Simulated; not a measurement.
# N4H8MnCl2, a composed functional: a self-consistent calculation at fixed positions

Program: an electronic-structure code (development build), plane waves with its own PAW datasets. The cell is strained, with displaced atoms. It was generated, and needn't be a real material.

## Input

Lengths are in Å, energies in eV and positions fractional. Keys for the starting density, mixing and convergence are left out.

```yaml
crystal:
  lattice:
    - [4.670572, 4.15185, 0.00477]
    - [4.71641, -4.203811, 0.022699]
    - [1.172703, 0.002692, -4.228273]
  atoms:
    - { symbol: "N", position: [0.246891, 0.846649, 0.613215] }
    - { symbol: "N", position: [0.152315, 0.754055, 0.380618] }
    - { symbol: "N", position: [0.754306, 0.148694, 0.384499] }
    - { symbol: "N", position: [0.854036, 0.248087, 0.611187] }
    - { symbol: H, position: [0.329287, 0.989802, 0.474175] }
    - { symbol: H, position: [0.011677, 0.667407, 0.525478] }
    - { symbol: H, position: [0.67121, 0.011104, 0.508239] }
    - { symbol: H, position: [0.986275, 0.331531, 0.474059] }
    - { symbol: Mn, position: [0.993478, 0.006147, 0.999743] }
    - { symbol: Cl, position: [0.276422, 0.284393, 0.997911] }
    - { symbol: Cl, position: [0.711654, 0.71599, 0.002018] }
    - { symbol: H, position: [0.370637, 0.733305, 0.702087] }
    - { symbol: H, position: [0.270008, 0.635898, 0.293889] }
    - { symbol: H, position: [0.634536, 0.272055, 0.300023] }
    - { symbol: H, position: [0.732923, 0.366873, 0.70444] }
kpoints:
  mp_grid: { grid: [3, 3, 4], shift: [0.5, 0.5, 0.0] }
magnetization:
  spin_polarized: false
scf:
  occupations: { method: fermi_dirac }
  lower_state_search: "off"
hamiltonian:
  pseudopotentials: { kind: paw }
  xc: { exchange: rpw86, correlation: lyp }
basis:
  ecutwfc: 420
```

## Result

- Free energy: -7803.6323 eV per cell, -520.2422 eV per atom (its zero depends on the PAW datasets)
- Energy extrapolated to zero smearing: -7803.5005 eV per cell
- Valence electrons: 57
- k-points at the start of the run: 19
- Spin: not polarised

Electrons near each atom are the smooth valence density's integral over a sphere (radii in Å: N 1.02, H 0.66, Mn 1.40, Cl 1.28). The spheres may overlap, only waves up to 11 Å⁻¹ are summed, and the values aren't ionic charges.

| Atom | Electrons |
|---|---|
| N 1 | 5.23 |
| N 2 | 5.24 |
| N 3 | 5.24 |
| N 4 | 5.25 |
| H 5 | 0.82 |
| H 6 | 0.81 |
| H 7 | 0.88 |
| H 8 | 0.90 |
| Mn 9 | 14.00 |
| Cl 10 | 6.16 |
| Cl 11 | 6.16 |
| H 12 | 0.87 |
| H 13 | 0.89 |
| H 14 | 0.85 |
| H 15 | 0.85 |

Long-wave Fourier components of the smooth valence density, as its integral over the cell times exp(-iG·r), in electrons:

| h k l | d, Å | Re | Im |
|---|---|---|---|
| 0 1 0 | 6.176 | 15.9 | -0.42 |
| 1 0 0 | 6.104 | 16.2 | 0.36 |
| 1 1 0 | 4.526 | 17.7 | -0.50 |
| 0 0 1 | 4.232 | 6.57 | -0.25 |
| 1 -1 0 | 4.178 | 5.71 | 1.54 |
| 0 1 1 | 3.821 | 6.52 | -0.54 |
| 1 0 1 | 3.817 | 6.58 | 0.40 |
| 1 1 1 | 3.603 | 1.37 | -0.28 |
| 0 1 -1 | 3.234 | 5.02 | -0.21 |
| 1 0 -1 | 3.215 | 5.04 | 0.34 |
| 0 2 0 | 3.088 | -5.95 | -0.76 |
| 2 0 0 | 3.052 | -5.71 | 0.54 |
| 1 -1 1 | 2.979 | 26.7 | 1.10 |
| 1 -1 -1 | 2.967 | 26.6 | 0.76 |

This state isn't known to be the ground state.
